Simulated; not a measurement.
# Ag2InEr, r2SCAN: a self-consistent calculation at fixed positions

Program: an electronic-structure code (development build), plane waves with its own PAW datasets. The cell is a crystal's, with a point defect. It was generated, and needn't be a real material.

## Input

Lengths are in Å, energies in eV and positions fractional. Keys for the starting density, mixing and convergence are left out.

```yaml
crystal:
  lattice:
    - [-0.01086, 3.48125, 3.498784]
    - [3.396168, 0.014229, 3.473695]
    - [3.403006, 3.462999, 0.007391]
  atoms:
    - { symbol: Ag, position: [0.292279, 0.211589, 0.235644] }
    - { symbol: In, position: [0.81158, 0.699155, 0.812998] }
    - { symbol: Er, position: [0.041267, 0.987115, 0.977739] }
    - { symbol: Ag, position: [0.504401, 0.507798, 0.47425] }
kpoints:
  mp_grid: { grid: [5, 5, 5], shift: [0.0, 0.5, 0.0] }
magnetization:
  spin_polarized: true
scf:
  occupations: { method: cold, width: 0.0107 }
hamiltonian:
  pseudopotentials: { kind: paw }
  xc: r2scan
basis:
  ecutwfc: 500
```

## Result

- Free energy: -32919.7999 eV per cell, -8229.9500 eV per atom (its zero depends on the PAW datasets)
- Energy extrapolated to zero smearing: -32919.7999 eV per cell
- Valence electrons: 73
- k-points at the start of the run: 63
- Spin: collinear
- Total spin moment of the cell: about 3.0 μB

Electrons near each atom are the smooth valence density's integral over a sphere (radii in Å: Ag 1.40, In 1.40, Er 1.40). The spheres may overlap, only waves up to 11 Å⁻¹ are summed, and the values aren't ionic charges. The spin moments are the program's own, from other spheres that don't overlap.

| Atom | Electrons | Spin moment, μB |
|---|---|---|
| Ag 1 | 18.16 | 0.00 |
| In 2 | 11.69 | 0.00 |
| Er 3 | 19.92 | 2.92 |
| Ag 4 | 18.13 | 0.00 |

Long-wave Fourier components of the smooth valence density, as its integral over the cell times exp(-iG·r), in electrons:

| h k l | d, Å | Re | Im |
|---|---|---|---|
| 1 0 0 | 4.005 | 0.90 | -9.66 |
| 1 1 1 | 3.988 | -3.26 | 4.64 |
| 0 0 1 | 3.977 | 6.81 | -6.30 |
| 0 1 0 | 3.967 | 2.44 | -3.55 |
| 1 1 0 | 3.482 | 6.89 | -2.94 |
| 1 0 1 | 3.465 | 9.59 | 8.44 |
| 0 1 1 | 3.405 | 7.39 | 1.11 |
| 2 1 1 | 2.468 | 37.0 | -9.77 |
| 0 1 -1 | 2.445 | 37.7 | 2.66 |
| 1 0 -1 | 2.441 | 37.7 | -10.4 |
| 1 -1 0 | 2.430 | 35.8 | -12.9 |
| 1 2 1 | 2.428 | 38.7 | 3.21 |
| 1 1 2 | 2.427 | 36.7 | 0.85 |
| 2 1 0 | 2.103 | 1.19 | 0.37 |

This state isn't known to be the ground state. An open f shell has many self-consistent states, and a run often ends in a higher one.
